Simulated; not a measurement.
# Ce2N2, PBE: a self-consistent calculation at fixed positions

Program: an electronic-structure code (development build), plane waves with its own PAW datasets. The cell is a known structure type with other elements put in, at an estimated volume. It was generated, and needn't be a real material.

## Input

Lengths are in Å, energies in eV and positions fractional. Keys for the starting density, mixing and convergence are left out.

```yaml
crystal:
  lattice:
    - [2.62442677, 2.62442677, 5.24885355]
    - [5.24885355, 2.62442677, 2.62442677]
    - [2.62442677, 5.24885355, 2.62442677]
  atoms:
    - { symbol: Ce, position: [0.0, 0.0, 0.0] }
    - { symbol: Ce, position: [0.5, 0.5, 0.5] }
    - { symbol: "N", position: [0.25, 0.25, 0.25] }
    - { symbol: "N", position: [0.75, 0.75, 0.75] }
kpoints:
  mp_grid: { grid: [6, 6, 6], shift: [0.5, 0.5, 0.5] }
magnetization:
  spin_polarized: true
scf:
  occupations: { method: gaussian, width: 0.1791 }
hamiltonian:
  pseudopotentials: { kind: paw }
  xc: pbe
basis:
  ecutwfc: 420
```

## Result

- Free energy: -13924.7786 eV per cell, -3481.1946 eV per atom (its zero depends on the PAW datasets)
- Energy extrapolated to zero smearing: -13924.7330 eV per cell
- Valence electrons: 34
- k-points at the start of the run: 28
- Spin: collinear
- Total spin moment of the cell: about 1.2 μB

Electrons near each atom are the smooth valence density's integral over a sphere (radii in Å: Ce 1.40, N 1.02). The spheres may overlap, only waves up to 11 Å⁻¹ are summed, and the values aren't ionic charges. The spin moments are the program's own, from other spheres that don't overlap.

| Atom | Electrons | Spin moment, μB |
|---|---|---|
| Ce 1 | 9.31 | 0.52 |
| Ce 2 | 9.31 | 0.52 |
| N 3 | 4.69 | -0.05 |
| N 4 | 4.69 | -0.05 |

Long-wave Fourier components of the smooth valence density, as its integral over the cell times exp(-iG·r), in electrons:

| h k l | d, Å | Re | Im |
|---|---|---|---|
| 0 1 1 | 3.030 | 2.27 | 0.00 |
| 1 0 1 | 3.030 | 2.27 | 0.00 |
| 1 1 0 | 3.030 | 2.27 | 0.00 |
| 2 2 2 | 3.030 | 2.27 | 0.00 |
| 1 1 2 | 2.624 | 13.2 | 0.00 |
| 1 2 1 | 2.624 | 13.2 | 0.00 |
| 2 1 1 | 2.624 | 13.2 | 0.00 |
| 0 1 -1 | 1.856 | 5.39 | 0.00 |
| 1 0 -1 | 1.856 | 5.39 | 0.00 |
| 1 -1 0 | 1.856 | 5.39 | 0.00 |
| 2 3 3 | 1.856 | 5.40 | 0.00 |
| 3 2 3 | 1.856 | 5.40 | 0.00 |
| 3 3 2 | 1.856 | 5.40 | 0.00 |
| 0 0 2 | 1.583 | -2.09 | 0.00 |

This state isn't known to be the ground state. An open f shell has many self-consistent states, and a run often ends in a higher one.
